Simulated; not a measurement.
# Zn12Y, a composed functional: a self-consistent calculation at fixed positions

Program: an electronic-structure code (development build), plane waves with its own PAW datasets. The cell is strained, with displaced atoms. It was generated, and needn't be a real material.

## Input

Lengths are in Å, energies in eV and positions fractional. Keys for the starting density, mixing and convergence are left out.

```yaml
crystal:
  lattice:
    - [0.004257, -0.000136, 5.068655]
    - [4.335618, -4.334995, 2.538082]
    - [4.326754, 4.330388, -2.530805]
  atoms:
    - { symbol: Zn, position: [0.016733, 0.359858, 0.345697] }
    - { symbol: Zn, position: [0.430129, 0.615104, 0.36682] }
    - { symbol: Zn, position: [0.954426, 0.650308, 0.623049] }
    - { symbol: Zn, position: [0.732149, 0.349546, 0.653155] }
    - { symbol: "Y", position: [0.997579, 0.060364, 0.020482] }
    - { symbol: Zn, position: [0.469206, 0.767752, 0.746692] }
    - { symbol: Zn, position: [0.274017, 0.21043, 0.767197] }
    - { symbol: Zn, position: [0.497519, 0.174893, 0.212974] }
    - { symbol: Zn, position: [0.707773, 0.758079, 0.264224] }
    - { symbol: Zn, position: [0.461725, 0.979219, 0.471558] }
    - { symbol: Zn, position: [0.472839, 0.475945, 0.965979] }
    - { symbol: Zn, position: [0.032583, 0.014529, 0.514454] }
    - { symbol: Zn, position: [0.92738, 0.49496, 0.949699] }
kpoints:
  mp_grid: { grid: [4, 3, 3], shift: [0.5, 0.0, 0.5] }
magnetization:
  spin_polarized: false
scf:
  occupations: { method: cold, width: 0.2361 }
  lower_state_search: "off"
hamiltonian:
  pseudopotentials: { kind: paw }
  xc: { exchange: { b88: 0.6, rpbe: 0.4 }, correlation: pbesol }
basis:
  ecutwfc: 420
```

## Result

- Free energy: -43850.8964 eV per cell, -3373.1459 eV per atom (its zero depends on the PAW datasets)
- Energy extrapolated to zero smearing: -43850.9021 eV per cell
- Valence electrons: 155
- k-points at the start of the run: 18
- Spin: not polarised

Electrons near each atom are the smooth valence density's integral over a sphere (radii in Å: Zn 1.40, Y 1.40). The spheres may overlap, only waves up to 11 Å⁻¹ are summed, and the values aren't ionic charges.

| Atom | Electrons |
|---|---|
| Zn 1 | 11.54 |
| Zn 2 | 11.56 |
| Zn 3 | 11.59 |
| Zn 4 | 11.86 |
| Y 5 | 9.03 |
| Zn 6 | 11.67 |
| Zn 7 | 11.78 |
| Zn 8 | 11.52 |
| Zn 9 | 11.74 |
| Zn 10 | 11.99 |
| Zn 11 | 11.59 |
| Zn 12 | 11.85 |
| Zn 13 | 11.86 |

Long-wave Fourier components of the smooth valence density, as its integral over the cell times exp(-iG·r), in electrons:

| h k l | d, Å | Re | Im |
|---|---|---|---|
| 0 1 0 | 6.130 | -10.2 | -4.64 |
| 0 0 1 | 6.123 | -16.6 | 3.33 |
| 1 1 0 | 4.378 | -12.4 | -23.6 |
| 1 1 -1 | 4.375 | -4.92 | 2.52 |
| 1 0 0 | 4.375 | -7.88 | 3.52 |
| 1 0 -1 | 4.372 | -7.51 | -6.83 |
| 0 1 -1 | 4.333 | -15.4 | -3.90 |
| 0 1 1 | 4.331 | -13.6 | -16.7 |
| 1 2 0 | 3.081 | 2.72 | -0.73 |
| 1 2 -1 | 3.080 | 1.01 | 6.48 |
| 1 1 1 | 3.079 | 10.9 | 13.8 |
| 1 0 1 | 3.079 | 2.50 | 7.45 |
| 1 -1 0 | 3.078 | 4.87 | -2.21 |
| 1 -1 -1 | 3.077 | -2.55 | 1.94 |

This state isn't known to be the ground state.
